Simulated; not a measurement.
# Cs2Sm2Cd2Te6, PBE: a self-consistent calculation at fixed positions

Program: an electronic-structure code (development build), plane waves with its own PAW datasets. The cell is a slab in vacuum. It was generated, and needn't be a real material.

## Input

Lengths are in Å, energies in eV and positions fractional. Keys for the starting density, mixing and convergence are left out.

```yaml
crystal:
  lattice:
    - [11.865481, 0.0, 0.0]
    - [0.089155, -8.687686, 0.0]
    - [0.0, 0.0, 11.459943]
  atoms:
    - { symbol: Cs, position: [0.270349, 0.618994, 0.302251] }
    - { symbol: Cs, position: [0.757511, 0.583453, 0.153632] }
    - { symbol: Sm, position: [0.493959, 0.015269, 0.062445] }
    - { symbol: Sm, position: [0.003393, 0.002573, 0.058151] }
    - { symbol: Cd, position: [0.254403, 0.176578, 0.226281] }
    - { symbol: Cd, position: [0.76682, 0.002818, 0.242636] }
    - { symbol: Te, position: [0.229744, 0.907434, 0.083366] }
    - { symbol: Te, position: [0.774354, 0.154813, 0.02658] }
    - { symbol: Te, position: [0.464869, 0.313522, 0.197064] }
    - { symbol: Te, position: [0.942545, 0.864908, 0.325896] }
    - { symbol: Te, position: [0.557175, 0.890946, 0.293902] }
    - { symbol: Te, position: [0.073506, 0.306135, 0.203281] }
kpoints:
  mp_grid: { grid: [2, 2, 1], shift: [0.0, 0.0, 0.0] }
magnetization:
  spin_polarized: false
scf:
  occupations: { method: fermi_dirac }
  lower_state_search: "off"
hamiltonian:
  pseudopotentials: { kind: paw }
  xc: pbe
basis:
  ecutwfc: 420
```

## Result

- Free energy: -86217.3457 eV per cell, -7184.7788 eV per atom (its zero depends on the PAW datasets)
- Energy extrapolated to zero smearing: -86216.4440 eV per cell
- Valence electrons: 186
- k-points at the start of the run: 4
- Spin: not polarised

Electrons near each atom are the smooth valence density's integral over a sphere (radii in Å: Cs 1.40, Sm 1.40, Cd 1.40, Te 1.40). The spheres may overlap, only waves up to 11 Å⁻¹ are summed, and the values aren't ionic charges.

| Atom | Electrons |
|---|---|
| Cs 1 | 6.68 |
| Cs 2 | 6.68 |
| Sm 3 | 13.65 |
| Sm 4 | 13.68 |
| Cd 5 | 18.86 |
| Cd 6 | 18.81 |
| Te 7 | 14.22 |
| Te 8 | 14.13 |
| Te 9 | 14.12 |
| Te 10 | 14.12 |
| Te 11 | 14.14 |
| Te 12 | 14.22 |

Long-wave Fourier components of the smooth valence density, as the integral over the cell of the density times exp(-iG·r), in electrons:

| h k l | d, Å | Re | Im |
|---|---|---|---|
| 1 0 0 | 11.865 | 3.99 | -0.34 |
| 0 0 1 | 11.460 | 60.4 | -132 |
| 0 1 0 | 8.688 | 75.4 | -21.4 |
| 1 0 1 | 8.243 | -4.77 | -1.20 |
| 1 0 -1 | 8.243 | 6.84 | -1.58 |
| 1 1 0 | 7.044 | -6.81 | 17.9 |
| 1 -1 0 | 6.976 | 15.6 | 12.6 |
| 0 1 1 | 6.923 | 18.5 | -67.3 |
| 0 1 -1 | 6.923 | 48.0 | 19.1 |
| 1 1 1 | 6.001 | 30.4 | 10.7 |
| 1 1 -1 | 6.001 | -2.81 | -32.1 |
| 1 -1 1 | 5.958 | 2.18 | -32.6 |
| 1 -1 -1 | 5.958 | -23.1 | 15.9 |
| 2 0 0 | 5.932 | -6.62 | 2.94 |

This state isn't known to be the ground state. Spin polarisation was switched off, and a magnetic state may lie much lower.
